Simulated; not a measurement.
# YBr6LiK2, r2SCAN: a self-consistent calculation at fixed positions

Program: an electronic-structure code (development build), plane waves with its own PAW datasets. The cell is a known structure type with other elements put in, at an estimated volume. It was generated, and needn't be a real material.

## Input

Lengths are in Å, energies in eV and positions fractional. Keys for the starting density, mixing and convergence are left out.

```yaml
crystal:
  lattice:
    - [0.0, 5.314436, 5.314436]
    - [5.314436, 0.0, 5.314436]
    - [5.314436, 5.314436, 0.0]
  atoms:
    - { symbol: "Y", position: [0.0, 0.0, 0.0] }
    - { symbol: Br, position: [0.74954, 0.25046, 0.25046] }
    - { symbol: Br, position: [0.25046, 0.74954, 0.25046] }
    - { symbol: Br, position: [0.25046, 0.74954, 0.74954] }
    - { symbol: Br, position: [0.74954, 0.25046, 0.74954] }
    - { symbol: Br, position: [0.25046, 0.25046, 0.74954] }
    - { symbol: Br, position: [0.74954, 0.74954, 0.25046] }
    - { symbol: Li, position: [0.5, 0.5, 0.5] }
    - { symbol: K, position: [0.25, 0.25, 0.25] }
    - { symbol: K, position: [0.75, 0.75, 0.75] }
kpoints:
  mp_grid: { grid: [3, 3, 3], shift: [0.0, 0.0, 0.0] }
magnetization:
  spin_polarized: false
scf:
  occupations: { method: gaussian, width: 0.1387 }
  lower_state_search: "off"
hamiltonian:
  pseudopotentials: { kind: paw }
  xc: r2scan
basis:
  ecutwfc: 500
```

## Result

- Free energy: -23926.6248 eV per cell, -2392.6625 eV per atom (its zero depends on the PAW datasets)
- Energy extrapolated to zero smearing: -23926.6248 eV per cell
- Valence electrons: 74
- k-points at the start of the run: 4
- Spin: not polarised

Electrons near each atom are the smooth valence density's integral over a sphere (radii in Å: Y 1.40, Br 1.40, Li 1.40, K 1.40). The spheres may overlap, only waves up to 11 Å⁻¹ are summed, and the values aren't ionic charges.

| Atom | Electrons |
|---|---|
| Y 1 | 8.97 |
| Br 2 | 6.19 |
| Br 3 | 6.19 |
| Br 4 | 6.19 |
| Br 5 | 6.19 |
| Br 6 | 6.19 |
| Br 7 | 6.19 |
| Li 8 | 2.63 |
| K 9 | 7.77 |
| K 10 | 7.77 |

Long-wave Fourier components of the smooth valence density, as its integral over the cell times exp(-iG·r), in electrons:

| h k l | d, Å | Re | Im |
|---|---|---|---|
| 0 0 1 | 6.137 | 6.17 | 0.00 |
| 0 1 0 | 6.137 | 6.17 | 0.00 |
| 1 0 0 | 6.137 | 6.17 | 0.00 |
| 1 1 1 | 6.137 | 6.17 | 0.00 |
| 0 1 1 | 5.314 | 7.10 | 0.00 |
| 1 0 1 | 5.314 | 7.10 | 0.00 |
| 1 1 0 | 5.314 | 7.10 | 0.00 |
| 0 1 -1 | 3.758 | 12.2 | 0.00 |
| 1 0 -1 | 3.758 | 12.2 | 0.00 |
| 1 1 2 | 3.758 | 12.2 | 0.00 |
| 1 2 1 | 3.758 | 12.2 | 0.00 |
| 1 -1 0 | 3.758 | 12.2 | 0.00 |
| 2 1 1 | 3.758 | 12.2 | 0.00 |
| 0 1 2 | 3.205 | 3.74 | 0.00 |

This state isn't known to be the ground state.
